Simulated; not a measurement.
# Rb2Co2Cl6, r2SCAN: a self-consistent calculation at fixed positions

Program: an electronic-structure code (development build), plane waves with its own PAW datasets. The cell is a known structure type with other elements put in, at an estimated volume. It was generated, and needn't be a real material.

## Input

Lengths are in Å, energies in eV and positions fractional. Keys for the starting density, mixing and convergence are left out.

```yaml
crystal:
  lattice:
    - [7.1077934, 0.0, 0.0]
    - [-3.5538972, 6.15553168, 0.0]
    - [0.0, 0.0, 5.95268743]
  atoms:
    - { symbol: Rb, position: [0.3333, 0.6667, 0.75] }
    - { symbol: Rb, position: [0.6666, 0.3333, 0.25] }
    - { symbol: Co, position: [0.0, 0.0, 0.0] }
    - { symbol: Co, position: [0.0, 0.0, 0.5] }
    - { symbol: Cl, position: [0.1545, 0.8455, 0.25] }
    - { symbol: Cl, position: [0.309, 0.1545, 0.75] }
    - { symbol: Cl, position: [0.1545, 0.309, 0.25] }
    - { symbol: Cl, position: [0.8455, 0.1545, 0.75] }
    - { symbol: Cl, position: [0.691, 0.8455, 0.25] }
    - { symbol: Cl, position: [0.8455, 0.691, 0.75] }
kpoints:
  mp_grid: { grid: [3, 3, 3], shift: [0.0, 0.0, 0.5] }
magnetization:
  spin_polarized: false
scf:
  occupations: { method: fermi_dirac }
  lower_state_search: "off"
hamiltonian:
  pseudopotentials: { kind: paw }
  xc: r2scan
basis:
  ecutwfc: 500
```

## Result

- Free energy: -23333.0535 eV per cell, -2333.3053 eV per atom (its zero depends on the PAW datasets)
- Energy extrapolated to zero smearing: -23332.8857 eV per cell
- Valence electrons: 94
- k-points at the start of the run: 8
- Spin: not polarised

Electrons near each atom are the smooth valence density's integral over a sphere (radii in Å: Rb 1.40, Co 1.39, Cl 1.28). The spheres may overlap, only waves up to 11 Å⁻¹ are summed, and the values aren't ionic charges.

| Atom | Electrons |
|---|---|
| Rb 1 | 7.44 |
| Rb 2 | 7.44 |
| Co 3 | 16.38 |
| Co 4 | 16.38 |
| Cl 5 | 6.24 |
| Cl 6 | 6.24 |
| Cl 7 | 6.24 |
| Cl 8 | 6.24 |
| Cl 9 | 6.24 |
| Cl 10 | 6.24 |

Long-wave Fourier components of the smooth valence density, as its integral over the cell times exp(-iG·r), in electrons:

| h k l | d, Å | Re | Im |
|---|---|---|---|
| 0 1 0 | 6.155 | 33.2 | 0.00 |
| 1 0 0 | 6.155 | 33.2 | 0.00 |
| 1 -1 0 | 6.155 | 33.2 | 0.00 |
| 0 1 1 | 4.279 | -2.90 | 0.00 |
| 0 1 -1 | 4.279 | 2.90 | 0.00 |
| 1 0 1 | 4.279 | 2.90 | 0.00 |
| 1 0 -1 | 4.279 | -2.90 | 0.00 |
| 1 -1 1 | 4.279 | -2.90 | 0.00 |
| 1 -1 -1 | 4.279 | 2.90 | 0.00 |
| 1 1 0 | 3.554 | 28.6 | 0.00 |
| 1 -2 0 | 3.554 | 28.6 | 0.00 |
| 2 -1 0 | 3.554 | 28.6 | 0.01 |
| 0 2 0 | 3.078 | 10.4 | 0.00 |
| 2 0 0 | 3.078 | 10.4 | 0.00 |

This state isn't known to be the ground state.
